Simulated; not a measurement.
# Au4O8Zn2, BLYP: a self-consistent calculation at fixed positions

Program: an electronic-structure code (development build), plane waves with its own PAW datasets. The cell is a known structure type with other elements put in, then strained and with its atoms displaced. It was generated, and needn't be a real material.

## Input

Lengths are in Å, energies in eV and positions fractional. Keys for the starting density, mixing and convergence are left out.

```yaml
crystal:
  lattice:
    - [0.020984, 4.457114, 4.559855]
    - [4.502065, 0.070058, 4.510781]
    - [4.616225, 4.522201, -0.044103]
  atoms:
    - { symbol: Au, position: [0.630237, 0.607545, 0.635625] }
    - { symbol: Au, position: [0.129405, 0.621586, 0.621275] }
    - { symbol: Au, position: [0.629026, 0.62112, 0.125403] }
    - { symbol: Au, position: [0.617387, 0.125306, 0.635665] }
    - { symbol: O, position: [0.375814, 0.391177, 0.374166] }
    - { symbol: O, position: [0.395748, 0.872964, 0.864593] }
    - { symbol: O, position: [0.373235, 0.386451, 0.860328] }
    - { symbol: O, position: [0.870671, 0.391938, 0.872441] }
    - { symbol: O, position: [0.865601, 0.379913, 0.373765] }
    - { symbol: O, position: [0.866789, 0.867049, 0.870409] }
    - { symbol: O, position: [0.384648, 0.862953, 0.384997] }
    - { symbol: O, position: [0.8671, 0.87257, 0.385091] }
    - { symbol: Zn, position: [0.009711, 0.00477, 0.987435] }
    - { symbol: Zn, position: [0.248542, 0.248141, 0.252084] }
kpoints:
  mp_grid: { grid: [4, 4, 4], shift: [0.0, 0.0, 0.5] }
magnetization:
  spin_polarized: false
scf:
  occupations: { method: fermi_dirac }
  lower_state_search: "off"
hamiltonian:
  pseudopotentials: { kind: paw }
  xc: blyp
basis:
  ecutwfc: 420
```

## Result

- Free energy: -63897.7880 eV per cell, -4564.1277 eV per atom (its zero depends on the PAW datasets)
- Energy extrapolated to zero smearing: -63897.5277 eV per cell
- Valence electrons: 148
- k-points at the start of the run: 32
- Spin: not polarised

Electrons near each atom are the smooth valence density's integral over a sphere (radii in Å: Au 1.40, O 0.95, Zn 1.40). The spheres may overlap, only waves up to 11 Å⁻¹ are summed, and the values aren't ionic charges.

| Atom | Electrons |
|---|---|
| Au 1 | 17.83 |
| Au 2 | 17.82 |
| Au 3 | 17.83 |
| Au 4 | 17.82 |
| O 5 | 5.56 |
| O 6 | 5.58 |
| O 7 | 5.58 |
| O 8 | 5.59 |
| O 9 | 5.56 |
| O 10 | 5.56 |
| O 11 | 5.55 |
| O 12 | 5.52 |
| Zn 13 | 11.41 |
| Zn 14 | 11.49 |

Long-wave Fourier components of the smooth valence density, as its integral over the cell times exp(-iG·r), in electrons:

| h k l | d, Å | Re | Im |
|---|---|---|---|
| 0 0 1 | 5.304 | -12.3 | 15.3 |
| 1 1 1 | 5.237 | -13.7 | -13.4 |
| 1 0 0 | 5.202 | -13.5 | 12.7 |
| 0 1 0 | 5.129 | -15.2 | 11.7 |
| 1 1 0 | 4.557 | -0.30 | -1.10 |
| 0 1 1 | 4.546 | 1.25 | 0.44 |
| 1 0 1 | 4.453 | -0.80 | 0.25 |
| 1 0 -1 | 3.252 | 17.4 | 2.36 |
| 1 1 2 | 3.230 | 17.4 | -0.32 |
| 2 1 1 | 3.187 | 17.4 | -0.28 |
| 1 2 1 | 3.186 | 17.5 | -0.15 |
| 0 1 -1 | 3.182 | 17.1 | -0.21 |
| 1 -1 0 | 3.135 | 17.0 | -1.38 |
| 0 1 2 | 2.775 | 21.5 | 25.5 |

This state isn't known to be the ground state.
